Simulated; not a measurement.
# LiHg3, HSE06: a self-consistent calculation at fixed positions

Program: an electronic-structure code (development build), plane waves with its own PAW datasets. The cell is a known structure type with other elements put in, then strained and with its atoms displaced. It was generated, and needn't be a real material.

## Input

Lengths are in Å, energies in eV and positions fractional. Keys for the starting density, mixing and convergence are left out.

```yaml
crystal:
  lattice:
    - [4.237187, -0.03449, -0.011789]
    - [-0.03449, 4.295684, 0.006018]
    - [-0.011789, 0.006018, 4.235041]
  atoms:
    - { symbol: Li, position: [0.963307, 0.036117, 0.984114] }
    - { symbol: Hg, position: [0.988631, 0.542228, 0.57152] }
    - { symbol: Hg, position: [0.503582, 0.959726, 0.548453] }
    - { symbol: Hg, position: [0.481888, 0.568927, 0.996569] }
kpoints:
  mp_grid: { grid: [3, 3, 3], shift: [0, 0, 0] }
magnetization:
  spin_polarized: false
scf:
  occupations: { method: gaussian, width: 0.039 }
hamiltonian:
  pseudopotentials: { kind: paw }
  xc: hse06
basis:
  ecutwfc: 420
```

## Result

The hybrid ran on the mesh above. Its free energy and density were then corrected to a 4×4×4 mesh, by adding the change that a PBE run showed between the two meshes.

- Free energy: -41654.5435 eV per cell, -10413.6359 eV per atom (its zero depends on the PAW datasets)
- Valence electrons: 63
- k-points at the start of the run: 14
- Spin: not polarised

Electrons near each atom are the smooth valence density's integral over a sphere (radii in Å: Li 1.40, Hg 1.40). The spheres may overlap, only waves up to 11 Å⁻¹ are summed, and the values aren't ionic charges.

| Atom | Electrons |
|---|---|
| Li 1 | 2.72 |
| Hg 2 | 18.73 |
| Hg 3 | 18.76 |
| Hg 4 | 18.77 |

Long-wave Fourier components of the smooth valence density, as its integral over the cell times exp(-iG·r), in electrons:

| h k l | d, Å | Re | Im |
|---|---|---|---|
| 0 1 0 | 4.295 | -12.0 | 14.1 |
| 1 0 0 | 4.237 | -13.4 | 0.21 |
| 0 0 1 | 4.235 | -11.1 | 12.0 |
| 1 -1 0 | 3.041 | -11.7 | 6.65 |
| 0 1 1 | 3.020 | -12.8 | -2.77 |
| 0 1 -1 | 3.011 | -7.83 | 0.57 |
| 1 0 -1 | 3.003 | -9.49 | -3.69 |
| 1 1 0 | 2.992 | -10.7 | -4.32 |
| 1 0 1 | 2.987 | -10.4 | -0.47 |
| 1 -1 -1 | 2.477 | 28.1 | 13.4 |
| 1 -1 1 | 2.463 | 28.8 | -0.39 |
| 1 1 -1 | 2.446 | 29.8 | 4.21 |
| 1 1 1 | 2.442 | 29.6 | -9.68 |
| 0 2 0 | 2.148 | 21.9 | -7.45 |

This state isn't known to be the ground state.
